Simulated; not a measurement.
# Ir2YbSi4Hf2, r2SCAN: a self-consistent calculation at fixed positions

Program: an electronic-structure code (development build), plane waves with its own PAW datasets. The cell is a stack of two films. It was generated, and needn't be a real material.

## Input

Lengths are in Å, energies in eV and positions fractional. Keys for the starting density, mixing and convergence are left out.

```yaml
crystal:
  lattice:
    - [3.328838, 0.000547, 0.001074]
    - [-0.000673, -4.097, 0.003564]
    - [0.003895, -0.010505, 12.073012]
  atoms:
    - { symbol: Ir, position: [0.199756, 0.094758, 0.263086] }
    - { symbol: Ir, position: [0.265982, 0.088365, 0.04722] }
    - { symbol: Yb, position: [0.730018, 0.581431, 0.160437] }
    - { symbol: Si, position: [0.400062, 0.838504, 0.425378] }
    - { symbol: Si, position: [0.916805, 0.334341, 0.885298] }
    - { symbol: Hf, position: [0.412987, 0.836645, 0.832572] }
    - { symbol: Hf, position: [0.924431, 0.331919, 0.480678] }
    - { symbol: Si, position: [0.925105, 0.828525, 0.651722] }
    - { symbol: Si, position: [0.420141, 0.350031, 0.660384] }
kpoints:
  mp_grid: { grid: [5, 5, 2], shift: [0.0, 0.0, 0.0] }
magnetization:
  spin_polarized: false
scf:
  occupations: { method: fermi_dirac }
  lower_state_search: standard
hamiltonian:
  pseudopotentials: { kind: paw }
  xc: r2scan
basis:
  ecutwfc: 500
```

## Result

- Free energy: -71727.8492 eV per cell, -7969.7610 eV per atom (its zero depends on the PAW datasets)
- Energy extrapolated to zero smearing: -71727.7057 eV per cell
- Valence electrons: 126
- k-points at the start of the run: 26
- Spin: not polarised

Electrons near each atom are the smooth valence density's integral over a sphere (radii in Å: Ir 1.40, Yb 1.40, Si 1.40, Hf 1.40). The spheres may overlap, only waves up to 11 Å⁻¹ are summed, and the values aren't ionic charges.

| Atom | Electrons |
|---|---|
| Ir 1 | 16.08 |
| Ir 2 | 15.98 |
| Yb 3 | 22.15 |
| Si 4 | 3.57 |
| Si 5 | 3.44 |
| Hf 6 | 24.11 |
| Hf 7 | 24.09 |
| Si 8 | 3.42 |
| Si 9 | 3.43 |

Long-wave Fourier components of the smooth valence density, as its integral over the cell times exp(-iG·r), in electrons:

| h k l | d, Å | Re | Im |
|---|---|---|---|
| 0 0 1 | 12.073 | 9.61 | -15.1 |
| 0 0 2 | 6.037 | -0.97 | 0.17 |
| 0 1 0 | 4.097 | 5.00 | -4.64 |
| 0 0 3 | 4.024 | -45.0 | -6.89 |
| 0 1 1 | 3.882 | -2.43 | 31.9 |
| 0 1 -1 | 3.878 | 30.3 | 12.8 |
| 0 1 2 | 3.393 | -12.1 | -9.57 |
| 0 1 -2 | 3.387 | -4.08 | -42.0 |
| 1 0 0 | 3.329 | 0.92 | -5.50 |
| 1 0 1 | 3.210 | -14.8 | -27.3 |
| 1 0 -1 | 3.209 | -33.9 | 3.36 |
| 0 0 4 | 3.018 | 7.12 | -4.18 |
| 1 0 2 | 2.916 | 35.2 | 0.16 |
| 1 0 -2 | 2.914 | 2.56 | 11.8 |

This state isn't known to be the ground state.
